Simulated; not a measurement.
# Sb2PrNi2, r2SCAN: a self-consistent calculation at fixed positions

Program: an electronic-structure code (development build), plane waves with its own PAW datasets. The cell matches entry 1538982 of the Crystallography Open Database, at 1.025 times its volume per atom.

## Input

Lengths are in Å, energies in eV and positions fractional. Keys for the starting density, mixing and convergence are left out.

```yaml
crystal:
  lattice:
    - [0.0, 4.403498, 0.0]
    - [4.403498, 0.0, 0.0]
    - [2.201749, 2.201749, -4.993387]
  atoms:
    - { symbol: Sb, position: [0.375, 0.375, 0.25] }
    - { symbol: Sb, position: [0.625, 0.625, 0.75] }
    - { symbol: Pr, position: [0.0, 0.0, 0.0] }
    - { symbol: Ni, position: [0.75, 0.25, 0.5] }
    - { symbol: Ni, position: [0.25, 0.75, 0.5] }
kpoints:
  mp_grid: { grid: [5, 5, 4], shift: [0.0, 0.0, 0.0] }
magnetization:
  spin_polarized: false
scf:
  occupations: { method: fermi_dirac }
  lower_state_search: standard
hamiltonian:
  pseudopotentials: { kind: paw }
  xc: r2scan
basis:
  ecutwfc: 500
```

## Result

- Free energy: -31638.7501 eV per cell, -6327.7500 eV per atom (its zero depends on the PAW datasets)
- Energy extrapolated to zero smearing: -31638.5788 eV per cell
- Valence electrons: 79
- k-points at the start of the run: 33
- Spin: not polarised

Electrons near each atom are the smooth valence density's integral over a sphere (radii in Å: Sb 1.40, Pr 1.40, Ni 1.38). The spheres may overlap, only waves up to 11 Å⁻¹ are summed, and the values aren't ionic charges.

| Atom | Electrons |
|---|---|
| Sb 1 | 13.52 |
| Sb 2 | 13.52 |
| Pr 3 | 10.41 |
| Ni 4 | 17.81 |
| Ni 5 | 17.81 |

Long-wave Fourier components of the smooth valence density, as the integral over the cell of the density times exp(-iG·r), in electrons:

| h k l | d, Å | Re | Im |
|---|---|---|---|
| 0 0 1 | 4.993 | -23.2 | 0.00 |
| 0 1 0 | 4.029 | -7.59 | 0.00 |
| 0 1 1 | 4.029 | -7.59 | 0.00 |
| 1 0 0 | 4.029 | -7.59 | 0.00 |
| 1 0 1 | 4.029 | -7.59 | 0.00 |
| 1 1 1 | 3.114 | -3.76 | 0.00 |
| 1 -1 0 | 3.114 | -3.76 | 0.00 |
| 0 1 2 | 2.655 | 15.9 | 0.00 |
| 0 1 -1 | 2.655 | 15.9 | 0.00 |
| 1 0 2 | 2.655 | 15.9 | 0.00 |
| 1 0 -1 | 2.655 | 15.9 | 0.00 |
| 1 1 0 | 2.642 | 30.1 | 0.00 |
| 1 1 2 | 2.642 | 30.1 | 0.00 |
| 1 -1 1 | 2.642 | 30.1 | 0.00 |

This state isn't known to be the ground state. Spin polarisation was switched off, and a magnetic state may lie much lower.
